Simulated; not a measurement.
# Ti2Gd2Si2, r2SCAN: a self-consistent calculation at fixed positions

Program: an electronic-structure code (development build), plane waves with its own PAW datasets. The cell is strained, with displaced atoms. It was generated, and needn't be a real material.

## Input

Lengths are in Å, energies in eV and positions fractional. Keys for the starting density, mixing and convergence are left out.

```yaml
crystal:
  lattice:
    - [4.098709, -0.009231, 0.043983]
    - [-0.009231, 4.114561, 0.009772]
    - [0.083052, 0.018452, 7.75261]
  atoms:
    - { symbol: Ti, position: [0.729562, 0.331006, 0.951436] }
    - { symbol: Ti, position: [0.244467, 0.730139, 0.046761] }
    - { symbol: Gd, position: [0.220345, 0.271571, 0.63617] }
    - { symbol: Gd, position: [0.777579, 0.768943, 0.359601] }
    - { symbol: Si, position: [0.224482, 0.279691, 0.231715] }
    - { symbol: Si, position: [0.776689, 0.720342, 0.786474] }
kpoints:
  mp_grid: { grid: [5, 5, 3], shift: [0.5, 0.0, 0.0] }
magnetization:
  spin_polarized: false
scf:
  occupations: { method: fermi_dirac, width: 0.0485 }
  lower_state_search: standard
hamiltonian:
  pseudopotentials: { kind: paw }
  xc: r2scan
basis:
  ecutwfc: 500
```

## Result

- Free energy: -24964.3647 eV per cell, -4160.7275 eV per atom (its zero depends on the PAW datasets)
- Energy extrapolated to zero smearing: -24964.3359 eV per cell
- Valence electrons: 68
- k-points at the start of the run: 38
- Spin: not polarised

Electrons near each atom are the smooth valence density's integral over a sphere (radii in Å: Ti 1.40, Gd 1.40, Si 1.40). The spheres may overlap, only waves up to 11 Å⁻¹ are summed, and the values aren't ionic charges.

| Atom | Electrons |
|---|---|
| Ti 1 | 11.15 |
| Ti 2 | 10.95 |
| Gd 3 | 15.89 |
| Gd 4 | 15.90 |
| Si 5 | 3.52 |
| Si 6 | 3.80 |

Long-wave Fourier components of the smooth valence density, as its integral over the cell times exp(-iG·r), in electrons:

| h k l | d, Å | Re | Im |
|---|---|---|---|
| 0 0 1 | 7.751 | 1.17 | -0.24 |
| 0 1 0 | 4.114 | -6.70 | 1.08 |
| 1 0 0 | 4.098 | 4.62 | 0.00 |
| 0 0 2 | 3.876 | 6.29 | 0.51 |
| 1 0 1 | 3.655 | 6.40 | 0.05 |
| 0 1 1 | 3.642 | 14.7 | -1.90 |
| 0 1 -1 | 3.627 | -24.6 | 4.75 |
| 1 0 -1 | 3.591 | -13.3 | 0.67 |
| 1 -1 0 | 2.910 | 9.22 | -0.93 |
| 1 1 0 | 2.897 | -8.56 | 0.88 |
| 1 0 2 | 2.846 | -29.4 | -1.31 |
| 0 1 2 | 2.828 | -16.1 | 1.24 |
| 0 1 -2 | 2.814 | 9.66 | -0.64 |
| 1 0 -2 | 2.786 | 26.0 | 0.17 |

This state isn't known to be the ground state.
